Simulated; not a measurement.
# MoKCs2F6, a composed functional: a self-consistent calculation at fixed positions

Program: an electronic-structure code (development build), plane waves with its own PAW datasets. The cell is a known structure type with other elements put in, at an estimated volume. It was generated, and needn't be a real material.

## Input

Lengths are in Å, energies in eV and positions fractional. Keys for the starting density, mixing and convergence are left out.

```yaml
crystal:
  lattice:
    - [0.0, 4.417507, 4.417507]
    - [4.417507, 0.0, 4.417507]
    - [4.417507, 4.417507, 0.0]
  atoms:
    - { symbol: Mo, position: [0.0, 0.0, 0.0] }
    - { symbol: K, position: [0.5, 0.5, 0.5] }
    - { symbol: Cs, position: [0.25, 0.25, 0.25] }
    - { symbol: Cs, position: [0.75, 0.75, 0.75] }
    - { symbol: F, position: [0.773, 0.227, 0.227] }
    - { symbol: F, position: [0.227, 0.773, 0.227] }
    - { symbol: F, position: [0.227, 0.773, 0.773] }
    - { symbol: F, position: [0.773, 0.227, 0.773] }
    - { symbol: F, position: [0.227, 0.227, 0.773] }
    - { symbol: F, position: [0.773, 0.773, 0.227] }
kpoints:
  mp_grid: { grid: [2, 2, 2], shift: [0, 0, 0] }
magnetization:
  spin_polarized: false
scf:
  occupations: { method: fermi_dirac }
hamiltonian:
  pseudopotentials: { kind: paw }
  xc: { preset: r2scan0, exx: 0.31 }
basis:
  ecutwfc: 500
```

## Result

The hybrid ran on the mesh above. Its free energy and density were then corrected to a 4×4×4 mesh, by adding the change that an r2SCAN run showed between the two meshes.

- Free energy: -22744.5232 eV per cell, -2274.4523 eV per atom (its zero depends on the PAW datasets)
- Valence electrons: 83
- k-points at the start of the run: 3
- Spin: not polarised

Electrons near each atom are the smooth valence density's integral over a sphere (radii in Å: Mo 1.40, K 1.40, Cs 1.40, F 0.96). The spheres may overlap, only waves up to 11 Å⁻¹ are summed, and the values aren't ionic charges.

| Atom | Electrons |
|---|---|
| Mo 1 | 13.02 |
| K 2 | 7.99 |
| Cs 3 | 6.70 |
| Cs 4 | 6.70 |
| F 5 | 6.80 |
| F 6 | 6.80 |
| F 7 | 6.80 |
| F 8 | 6.80 |
| F 9 | 6.80 |
| F 10 | 6.80 |

Long-wave Fourier components of the smooth valence density, as its integral over the cell times exp(-iG·r), in electrons:

| h k l | d, Å | Re | Im |
|---|---|---|---|
| 0 0 1 | 5.101 | 9.47 | 0.00 |
| 0 1 0 | 5.101 | 9.47 | 0.00 |
| 1 0 0 | 5.101 | 9.47 | 0.00 |
| 1 1 1 | 5.101 | 9.47 | 0.00 |
| 0 1 1 | 4.418 | 19.7 | 0.00 |
| 1 0 1 | 4.418 | 19.7 | 0.00 |
| 1 1 0 | 4.418 | 19.7 | 0.00 |
| 0 1 -1 | 3.124 | 9.23 | 0.00 |
| 1 0 -1 | 3.124 | 9.23 | 0.00 |
| 1 1 2 | 3.124 | 9.23 | 0.00 |
| 1 2 1 | 3.124 | 9.23 | 0.00 |
| 1 -1 0 | 3.124 | 9.23 | 0.00 |
| 2 1 1 | 3.124 | 9.23 | 0.00 |
| 1 1 -1 | 2.664 | 0.83 | 0.00 |

This state isn't known to be the ground state.
